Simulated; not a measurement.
# F6Bi2Cu, a composed functional: a self-consistent calculation at fixed positions

Program: an electronic-structure code (development build), plane waves with its own PAW datasets. The cell is a known structure type with other elements put in, at an estimated volume. It was generated, and needn't be a real material.

## Input

Lengths are in Å, energies in eV and positions fractional. Keys for the starting density, mixing and convergence are left out.

```yaml
crystal:
  lattice:
    - [-2.91068705, 2.91068705, 4.11353267]
    - [2.91068705, -2.91068705, 4.11353267]
    - [2.91068705, 2.91068705, -4.11353267]
  atoms:
    - { symbol: F, position: [0.199, 0.199, 0.0] }
    - { symbol: F, position: [0.801, 0.801, 0.0] }
    - { symbol: F, position: [0.197, 0.197, 0.394] }
    - { symbol: F, position: [0.197, 0.803, 0.0] }
    - { symbol: F, position: [0.803, 0.803, 0.606] }
    - { symbol: F, position: [0.803, 0.197, 0.0] }
    - { symbol: Bi, position: [0.75, 0.25, 0.5] }
    - { symbol: Bi, position: [0.25, 0.75, 0.5] }
    - { symbol: Cu, position: [0.0, 0.0, 0.0] }
kpoints:
  mp_grid: { grid: [4, 4, 5], shift: [0.5, 0.5, 0.5] }
magnetization:
  spin_polarized: false
scf:
  occupations: { method: fermi_dirac, width: 0.0528 }
  lower_state_search: "off"
hamiltonian:
  pseudopotentials: { kind: paw }
  xc: { exchange: { slater: 0.16, rpw86: 0.84 }, correlation: vwn5 }
basis:
  ecutwfc: 420
```

## Result

- Free energy: -36575.6923 eV per cell, -4063.9658 eV per atom (its zero depends on the PAW datasets)
- Energy extrapolated to zero smearing: -36575.6500 eV per cell
- Valence electrons: 91
- k-points at the start of the run: 26
- Spin: not polarised

Electrons near each atom are the smooth valence density's integral over a sphere (radii in Å: F 0.96, Bi 1.40, Cu 1.40). The spheres may overlap, only waves up to 11 Å⁻¹ are summed, and the values aren't ionic charges.

| Atom | Electrons |
|---|---|
| F 1 | 6.85 |
| F 2 | 6.85 |
| F 3 | 6.86 |
| F 4 | 6.87 |
| F 5 | 6.86 |
| F 6 | 6.87 |
| Bi 7 | 12.42 |
| Bi 8 | 12.42 |
| Cu 9 | 25.04 |

Long-wave Fourier components of the smooth valence density, as its integral over the cell times exp(-iG·r), in electrons:

| h k l | d, Å | Re | Im |
|---|---|---|---|
| 0 1 -1 | 4.752 | 28.9 | 0.00 |
| 0 1 0 | 4.752 | 28.9 | 0.00 |
| 1 0 0 | 4.752 | 28.9 | 0.00 |
| 1 0 -1 | 4.752 | 28.9 | 0.00 |
| 0 0 1 | 4.116 | 10.8 | 0.00 |
| 1 -1 0 | 4.116 | 10.8 | 0.00 |
| 1 1 -1 | 4.114 | 10.6 | 0.00 |
| 1 -1 1 | 2.911 | 23.0 | 0.00 |
| 1 -1 -1 | 2.911 | 23.0 | 0.00 |
| 0 2 -1 | 2.910 | 22.8 | 0.00 |
| 1 1 0 | 2.910 | 22.8 | 0.00 |
| 1 1 -2 | 2.910 | 22.8 | 0.00 |
| 2 0 -1 | 2.910 | 22.8 | 0.00 |
| 0 1 -2 | 2.482 | 11.1 | 0.00 |

This state isn't known to be the ground state.
